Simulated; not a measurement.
# Cl3Sn4, PBE: a self-consistent calculation at fixed positions

Program: an electronic-structure code (development build), plane waves with its own PAW datasets. The cell is a known structure type with other elements put in, at an estimated volume. It was generated, and needn't be a real material.

## Input

Lengths are in Å, energies in eV and positions fractional. Keys for the starting density, mixing and convergence are left out.

```yaml
crystal:
  lattice:
    - [0.711885, -4.204464, 0.0]
    - [0.0, 2.162494, -3.675312]
    - [12.771908, 0.0, 0.0]
  atoms:
    - { symbol: Cl, position: [0.0, 0.0, 0.0] }
    - { symbol: Sn, position: [0.7142, 0.8571, 0.4287] }
    - { symbol: Sn, position: [0.2858, 0.1429, 0.5713] }
    - { symbol: Sn, position: [0.4286, 0.7143, 0.8571] }
    - { symbol: Sn, position: [0.5714, 0.2857, 0.1429] }
    - { symbol: Cl, position: [0.1428, 0.5714, 0.2858] }
    - { symbol: Cl, position: [0.8572, 0.4286, 0.7142] }
kpoints:
  mp_grid: { grid: [5, 5, 2], shift: [0.5, 0.0, 0.0] }
magnetization:
  spin_polarized: false
scf:
  occupations: { method: fermi_dirac, width: 0.0792 }
  lower_state_search: "off"
hamiltonian:
  pseudopotentials: { kind: paw }
  xc: pbe
basis:
  ecutwfc: 420
```

## Result

- Free energy: -27336.2141 eV per cell, -3905.1734 eV per atom (its zero depends on the PAW datasets)
- Energy extrapolated to zero smearing: -27336.1524 eV per cell
- Valence electrons: 77
- k-points at the start of the run: 18
- Spin: not polarised

Electrons near each atom are the smooth valence density's integral over a sphere (radii in Å: Cl 1.28, Sn 1.40). The spheres may overlap, only waves up to 11 Å⁻¹ are summed, and the values aren't ionic charges.

| Atom | Electrons |
|---|---|
| Cl 1 | 6.15 |
| Sn 2 | 12.11 |
| Sn 3 | 12.11 |
| Sn 4 | 11.93 |
| Sn 5 | 11.93 |
| Cl 6 | 6.14 |
| Cl 7 | 6.14 |

Long-wave Fourier components of the smooth valence density, as its integral over the cell times exp(-iG·r), in electrons:

| h k l | d, Å | Re | Im |
|---|---|---|---|
| 0 0 1 | 12.532 | -3.86 | 0.00 |
| 0 0 2 | 6.266 | 4.98 | 0.00 |
| 0 0 3 | 4.178 | -11.9 | 0.00 |
| 1 0 1 | 3.675 | 4.06 | 0.00 |
| 0 1 0 | 3.675 | 4.05 | 0.00 |
| 1 -1 0 | 3.675 | 4.05 | 0.00 |
| 1 0 0 | 3.624 | -11.2 | 0.00 |
| 0 1 1 | 3.624 | -11.2 | 0.00 |
| 1 -1 1 | 3.624 | -11.2 | 0.00 |
| 1 0 2 | 3.437 | -2.81 | 0.00 |
| 0 1 -1 | 3.437 | -2.79 | 0.00 |
| 1 -1 -1 | 3.437 | -2.79 | 0.00 |
| 1 0 -1 | 3.315 | -10.7 | 0.00 |
| 0 1 2 | 3.315 | -10.7 | 0.00 |

This state isn't known to be the ground state.
